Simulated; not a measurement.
# KYb2F7, PBE +U: a self-consistent calculation at fixed positions

Program: an electronic-structure code (development build), plane waves with its own PAW datasets. The cell is a slab in vacuum. It was generated, and needn't be a real material.

## Input

Lengths are in Å, energies in eV and positions fractional. Keys for the starting density, mixing and convergence are left out.

```yaml
crystal:
  lattice:
    - [6.455535, 0.0, 0.0]
    - [-2.525419, -5.610541, 0.0]
    - [0.0, 0.0, 19.55138808]
  atoms:
    - { symbol: K, position: [0.487961, 0.992646, 0.56524826] }
    - { symbol: Yb, position: [0.182821, 0.305749, 0.46295459], spin: 1.0 }
    - { symbol: Yb, position: [0.801132, 0.684085, 0.45848674], spin: 1.0 }
    - { symbol: F, position: [0.547597, 0.34332, 0.46041627] }
    - { symbol: F, position: [0.446837, 0.665137, 0.46058963] }
    - { symbol: F, position: [0.150304, 0.957259, 0.45767316] }
    - { symbol: F, position: [0.824653, 0.040342, 0.4626377] }
    - { symbol: F, position: [0.206465, 0.297441, 0.5634945] }
    - { symbol: F, position: [0.782088, 0.707028, 0.56498862] }
    - { symbol: F, position: [0.006441, 0.502284, 0.43475174] }
kpoints:
  mp_grid: { grid: [3, 3, 1], shift: [0.0, 0.0, 0.0] }
magnetization:
  spin_polarized: true
scf:
  occupations: { method: fermi_dirac }
hamiltonian:
  pseudopotentials: { kind: paw }
  xc: pbe
  hubbard:
    projectors: all-electron-ortho-atomic
    sites: [{ species: Yb, l: f, u_eff: 3.19 }]
efield:
  axis: 3
  dipole_correction: true
basis:
  ecutwfc: 420
```

## Result

- Free energy: -34798.4058 eV per cell, -3479.8406 eV per atom (its zero depends on the PAW datasets)
- Energy extrapolated to zero smearing: -34798.4056 eV per cell
- Valence electrons: 106
- k-points at the start of the run: 5
- Spin: collinear
- Total spin moment of the cell: about 2.0 μB

Electrons near each atom are the smooth valence density's integral over a sphere (radii in Å: K 1.40, Yb 1.40, F 0.96). The spheres may overlap, only waves up to 11 Å⁻¹ are summed, and the values aren't ionic charges. The spin moments are the program's own, from other spheres that don't overlap.

| Atom | Electrons | Spin moment, μB |
|---|---|---|
| K 1 | 7.77 | 0.00 |
| Yb 2 | 22.37 | 0.96 |
| Yb 3 | 22.24 | 0.95 |
| F 4 | 6.76 | 0.01 |
| F 5 | 6.75 | 0.01 |
| F 6 | 6.77 | 0.01 |
| F 7 | 6.75 | 0.01 |
| F 8 | 6.72 | 0.01 |
| F 9 | 6.68 | 0.01 |
| F 10 | 6.79 | 0.01 |

Long-wave Fourier components of the smooth valence density, as the integral over the cell of the density times exp(-iG·r), in electrons:

| h k l | d, Å | Re | Im |
|---|---|---|---|
| 0 0 1 | 19.551 | -100 | -12.2 |
| 0 0 2 | 9.776 | 84.4 | 23.7 |
| 0 0 3 | 6.517 | -61.2 | -33.8 |
| 1 0 0 | 5.887 | 11.9 | 0.39 |
| 1 0 1 | 5.637 | -10.7 | -6.73 |
| 1 0 -1 | 5.637 | -11.9 | 6.12 |
| 0 1 0 | 5.611 | -12.8 | 0.29 |
| 0 1 1 | 5.393 | 12.5 | 6.10 |
| 0 1 -1 | 5.393 | 11.8 | -6.28 |
| 1 -1 0 | 5.287 | 34.5 | 1.54 |
| 1 -1 1 | 5.104 | -33.7 | -5.90 |
| 1 -1 -1 | 5.104 | -33.0 | 2.69 |
| 1 0 2 | 5.043 | 8.58 | 11.7 |
| 1 0 -2 | 5.043 | 10.8 | -11.6 |

This state isn't known to be the ground state.
